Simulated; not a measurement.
# ScRu, r2SCAN: a self-consistent calculation at fixed positions

Program: an electronic-structure code (development build), plane waves with its own PAW datasets. The cell is a known structure type with other elements put in, at an estimated volume. It was generated, and needn't be a real material.

## Input

Lengths are in Å, energies in eV and positions fractional. Keys for the starting density, mixing and convergence are left out.

```yaml
crystal:
  lattice:
    - [3.269451, 0.0, 0.0]
    - [0.0, 3.269451, 0.0]
    - [0.0, 0.0, 3.269451]
  atoms:
    - { symbol: Sc, position: [0.5, 0.5, 0.5] }
    - { symbol: Ru, position: [0.0, 0.0, 0.0] }
kpoints:
  mp_grid: { grid: [6, 6, 6], shift: [0.5, 0.5, 0.5] }
magnetization:
  spin_polarized: false
scf:
  occupations: { method: fermi_dirac, width: 0.013 }
  lower_state_search: "off"
hamiltonian:
  pseudopotentials: { kind: paw }
  xc: r2scan
basis:
  ecutwfc: 500
```

## Result

- Free energy: -8032.2526 eV per cell, -4016.1263 eV per atom (its zero depends on the PAW datasets)
- Energy extrapolated to zero smearing: -8032.2511 eV per cell
- Valence electrons: 27
- k-points at the start of the run: 10
- Spin: not polarised

Electrons near each atom are the smooth valence density's integral over a sphere (radii in Å: Sc 1.40, Ru 1.40). The spheres may overlap, only waves up to 11 Å⁻¹ are summed, and the values aren't ionic charges.

| Atom | Electrons |
|---|---|
| Sc 1 | 9.70 |
| Ru 2 | 15.11 |

Long-wave Fourier components of the smooth valence density, as its integral over the cell times exp(-iG·r), in electrons:

| h k l | d, Å | Re | Im |
|---|---|---|---|
| 0 0 1 | 3.269 | 3.66 | 0.00 |
| 0 1 0 | 3.269 | 3.66 | 0.00 |
| 1 0 0 | 3.269 | 3.66 | 0.00 |
| 0 1 1 | 2.312 | 12.0 | 0.00 |
| 0 1 -1 | 2.312 | 12.0 | 0.00 |
| 1 0 1 | 2.312 | 12.0 | 0.00 |
| 1 0 -1 | 2.312 | 12.0 | 0.00 |
| 1 1 0 | 2.312 | 12.0 | 0.00 |
| 1 -1 0 | 2.312 | 12.0 | 0.00 |
| 1 1 1 | 1.888 | 1.46 | 0.00 |
| 1 1 -1 | 1.888 | 1.46 | 0.00 |
| 1 -1 1 | 1.888 | 1.46 | 0.00 |
| 1 -1 -1 | 1.888 | 1.46 | 0.00 |
| 0 0 2 | 1.635 | 6.65 | 0.00 |

This state isn't known to be the ground state.
